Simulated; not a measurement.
# Se2CrCu, a composed functional: a self-consistent calculation at fixed positions

Program: an electronic-structure code (development build), plane waves with its own PAW datasets. The cell matches entry 1534299 of the Crystallography Open Database, at 1.046 times its volume per atom.

## Input

Lengths are in Å, energies in eV and positions fractional. Keys for the starting density, mixing and convergence are left out.

```yaml
crystal:
  lattice:
    - [1.86568664, 1.07715489, 6.55392978]
    - [-1.86568664, 1.07715489, 6.55392978]
    - [0.0, -2.15430978, 6.55392978]
  atoms:
    - { symbol: Se, position: [0.261, 0.261, 0.261] }
    - { symbol: Cr, position: [0.0, 0.0, 0.0] }
    - { symbol: Cu, position: [0.144, 0.144, 0.144] }
    - { symbol: Se, position: [0.739, 0.739, 0.739] }
kpoints:
  mp_grid: { grid: [6, 6, 6], shift: [0.0, 0.0, 0.0] }
magnetization:
  spin_polarized: true
scf:
  occupations: { method: cold, width: 0.036 }
hamiltonian:
  pseudopotentials: { kind: paw }
  xc: { exchange: r2scan, correlation: pbe }
basis:
  ecutwfc: 500
```

## Result

- Free energy: -20970.6622 eV per cell, -5242.6655 eV per atom (its zero depends on the PAW datasets)
- Energy extrapolated to zero smearing: -20970.6622 eV per cell
- Valence electrons: 65
- k-points at the start of the run: 32
- Spin: collinear
- Total spin moment of the cell: about 3.0 μB

Electrons near each atom are the smooth valence density's integral over a sphere (radii in Å: Se 1.40, Cr 1.40, Cu 1.40). The spheres may overlap, only waves up to 11 Å⁻¹ are summed, and the values aren't ionic charges. The spin moments are the program's own, from other spheres that don't overlap.

| Atom | Electrons | Spin moment, μB |
|---|---|---|
| Se 1 | 15.21 | -0.11 |
| Cr 2 | 13.12 | 3.02 |
| Cu 3 | 18.48 | -0.04 |
| Se 4 | 15.26 | -0.07 |

Long-wave Fourier components of the smooth valence density, as its integral over the cell times exp(-iG·r), in electrons:

| h k l | d, Å | Re | Im |
|---|---|---|---|
| 1 1 1 | 6.554 | 2.41 | -7.32 |
| 2 2 2 | 3.277 | -1.31 | 11.4 |
| 0 0 1 | 3.189 | 17.4 | -11.7 |
| 1 0 0 | 3.189 | 17.4 | -11.7 |
| 0 1 0 | 3.189 | 17.4 | -11.7 |
| 1 0 1 | 3.070 | -15.9 | -14.3 |
| 1 1 0 | 3.070 | -15.9 | -14.3 |
| 0 1 1 | 3.070 | -15.9 | -14.3 |
| 1 1 2 | 2.700 | 15.8 | 6.37 |
| 2 1 1 | 2.700 | 15.8 | 6.37 |
| 1 2 1 | 2.700 | 15.8 | 6.37 |
| 2 1 2 | 2.497 | -0.81 | 13.1 |
| 1 2 2 | 2.497 | -0.81 | 13.1 |
| 2 2 1 | 2.497 | -0.81 | 13.1 |

This state isn't known to be the ground state.
